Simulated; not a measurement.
# HoK3O8V2, PBE +U: a self-consistent calculation at fixed positions

Program: an electronic-structure code (development build), plane waves with its own PAW datasets. The cell is disordered. It was generated, and needn't be a real material.

## Input

Lengths are in Å, energies in eV and positions fractional. Keys for the starting density, mixing and convergence are left out.

```yaml
crystal:
  lattice:
    - [6.871439, -0.265339, 0.331974]
    - [0.186392, 5.972886, -0.533602]
    - [-0.224434, 0.582583, 6.056585]
  atoms:
    - { symbol: Ho, position: [0.33397, 0.032779, 0.665134], spin: 4.0 }
    - { symbol: K, position: [0.222365, 0.415116, 0.281923], spin: 0.0 }
    - { symbol: K, position: [0.478693, 0.532693, 0.806432], spin: 0.0 }
    - { symbol: O, position: [0.656164, 0.864327, 0.531875], spin: 0.0 }
    - { symbol: O, position: [0.58146, 0.924986, 0.984819], spin: 0.0 }
    - { symbol: V, position: [0.77694, 0.376312, 0.167615], spin: -2.0 }
    - { symbol: V, position: [0.81549, 0.206757, 0.637347], spin: 2.0 }
    - { symbol: K, position: [0.950594, 0.702041, 0.767395], spin: 0.0 }
    - { symbol: O, position: [0.950273, 0.721625, 0.218733], spin: 0.0 }
    - { symbol: O, position: [0.549973, 0.658292, 0.217479], spin: 0.0 }
    - { symbol: O, position: [0.289357, 0.851879, 0.287972], spin: 0.0 }
    - { symbol: O, position: [0.546203, 0.094721, 0.222153], spin: 0.0 }
    - { symbol: O, position: [0.89521, 0.012935, 0.185029], spin: 0.0 }
    - { symbol: O, position: [0.131763, 0.330684, 0.864187], spin: 0.0 }
kpoints:
  mp_grid: { grid: [3, 3, 3], shift: [0.5, 0.5, 0.0] }
magnetization:
  spin_polarized: true
scf:
  occupations: { method: fermi_dirac }
hamiltonian:
  pseudopotentials: { kind: paw }
  xc: pbe
  hubbard:
    projectors: all-electron-ortho-atomic
    sites:
      - { species: Ho, l: f, u: 4.2, j: 0.84 }
      - { species: V, l: d, u: 4.76, j: 0.49 }
basis:
  ecutwfc: 420
```

## Result

- Free energy: -26273.4069 eV per cell, -1876.6719 eV per atom (its zero depends on the PAW datasets)
- Energy extrapolated to zero smearing: -26273.2901 eV per cell
- Valence electrons: 122
- k-points at the start of the run: 14
- Spin: collinear
- Total spin moment of the cell: about 0.8 μB

Electrons near each atom are the smooth valence density's integral over a sphere (radii in Å: Ho 1.40, K 1.40, O 0.95, V 1.40). The spheres may overlap, only waves up to 11 Å⁻¹ are summed, and the values aren't ionic charges. The spin moments are the program's own, from other spheres that don't overlap.

| Atom | Electrons | Spin moment, μB |
|---|---|---|
| Ho 1 | 18.73 | 3.49 |
| K 2 | 7.89 | 0.00 |
| K 3 | 7.92 | 0.02 |
| O 4 | 5.36 | -0.60 |
| O 5 | 5.29 | -0.28 |
| V 6 | 11.57 | -2.35 |
| V 7 | 11.63 | 2.79 |
| K 8 | 7.89 | 0.01 |
| O 9 | 5.33 | -0.29 |
| O 10 | 5.31 | -0.69 |
| O 11 | 5.27 | -0.99 |
| O 12 | 5.31 | -0.23 |
| O 13 | 5.29 | -0.28 |
| O 14 | 5.47 | -0.05 |

Long-wave Fourier components of the smooth valence density, as the integral over the cell of the density times exp(-iG·r), in electrons:

| h k l | d, Å | Re | Im |
|---|---|---|---|
| 1 0 0 | 6.884 | -8.39 | 6.06 |
| 0 0 1 | 6.088 | -1.11 | 0.19 |
| 0 1 0 | 5.999 | 12.4 | -4.56 |
| 1 0 1 | 4.578 | 13.2 | 3.75 |
| 1 -1 0 | 4.549 | -13.9 | -0.60 |
| 1 0 -1 | 4.544 | -8.27 | 8.69 |
| 1 1 0 | 4.497 | -9.25 | -10.1 |
| 0 1 1 | 4.285 | -7.62 | 12.3 |
| 0 1 -1 | 4.261 | -20.3 | -8.74 |
| 1 -1 1 | 3.645 | 10.1 | 5.82 |
| 1 -1 -1 | 3.643 | -0.61 | 0.75 |
| 1 1 1 | 3.633 | 7.88 | -4.91 |
| 1 1 -1 | 3.601 | -5.67 | 12.2 |
| 2 0 0 | 3.442 | -8.43 | 16.0 |

This state isn't known to be the ground state. An open f shell has many self-consistent states, and a run often ends in a higher one.
